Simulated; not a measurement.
# O4Ag4Rb4, r2SCAN: a self-consistent calculation at fixed positions

Program: an electronic-structure code (development build), plane waves with its own PAW datasets. The cell is strained, with displaced atoms. It was generated, and needn't be a real material.

## Input

Lengths are in Å, energies in eV and positions fractional. Keys for the starting density, mixing and convergence are left out.

```yaml
crystal:
  lattice:
    - [-0.063308, -0.052368, 5.794139]
    - [5.316712, -5.476611, 2.887543]
    - [5.046433, 5.143023, -2.997787]
  atoms:
    - { symbol: O, position: [0.216539, 0.792209, 0.775748] }
    - { symbol: O, position: [0.930791, 0.799848, 0.17462] }
    - { symbol: O, position: [0.234205, 0.201711, 0.240324] }
    - { symbol: O, position: [0.558303, 0.213396, 0.798531] }
    - { symbol: Ag, position: [0.093349, 0.527825, 0.206969] }
    - { symbol: Ag, position: [0.422667, 0.207096, 0.534844] }
    - { symbol: Ag, position: [0.439219, 0.468055, 0.796087] }
    - { symbol: Ag, position: [0.108258, 0.808156, 0.479777] }
    - { symbol: Rb, position: [0.750152, 0.16997, 0.185654] }
    - { symbol: Rb, position: [0.067609, 0.190907, 0.819834] }
    - { symbol: Rb, position: [0.710159, 0.815645, 0.7877] }
    - { symbol: Rb, position: [0.399102, 0.804165, 0.154994] }
kpoints:
  mp_grid: { grid: [4, 3, 3], shift: [0.5, 0.5, 0.5] }
magnetization:
  spin_polarized: false
scf:
  occupations: { method: fermi_dirac }
  lower_state_search: "off"
hamiltonian:
  pseudopotentials: { kind: paw }
  xc: r2scan
basis:
  ecutwfc: 500
```

## Result

- Free energy: -45799.8819 eV per cell, -3816.6568 eV per atom (its zero depends on the PAW datasets)
- Energy extrapolated to zero smearing: -45799.8818 eV per cell
- Valence electrons: 136
- k-points at the start of the run: 18
- Spin: not polarised

Electrons near each atom are the smooth valence density's integral over a sphere (radii in Å: O 0.95, Ag 1.40, Rb 1.40). The spheres may overlap, only waves up to 11 Å⁻¹ are summed, and the values aren't ionic charges.

| Atom | Electrons |
|---|---|
| O 1 | 5.51 |
| O 2 | 5.56 |
| O 3 | 5.50 |
| O 4 | 5.72 |
| Ag 5 | 17.96 |
| Ag 6 | 18.37 |
| Ag 7 | 18.14 |
| Ag 8 | 18.03 |
| Rb 9 | 7.48 |
| Rb 10 | 7.47 |
| Rb 11 | 7.48 |
| Rb 12 | 7.48 |

Long-wave Fourier components of the smooth valence density, as the integral over the cell of the density times exp(-iG·r), in electrons:

| h k l | d, Å | Re | Im |
|---|---|---|---|
| 0 1 0 | 7.635 | -4.92 | -0.62 |
| 0 0 1 | 7.161 | -6.73 | 2.72 |
| 0 1 -1 | 5.275 | -23.2 | 1.68 |
| 0 1 1 | 5.173 | -3.42 | 1.26 |
| 1 1 -1 | 5.118 | -1.24 | -33.8 |
| 1 0 -1 | 5.103 | 4.38 | 47.7 |
| 1 0 0 | 5.038 | -2.59 | -33.3 |
| 1 1 0 | 5.006 | 6.06 | 40.1 |
| 0 2 0 | 3.817 | -28.6 | 2.53 |
| 1 2 -1 | 3.720 | -4.61 | -15.8 |
| 1 -1 -1 | 3.703 | -4.11 | 3.61 |
| 1 -1 0 | 3.696 | -0.43 | -18.2 |
| 1 2 0 | 3.659 | 3.65 | 5.80 |
| 1 1 -2 | 3.640 | -2.55 | -15.7 |

This state isn't known to be the ground state.
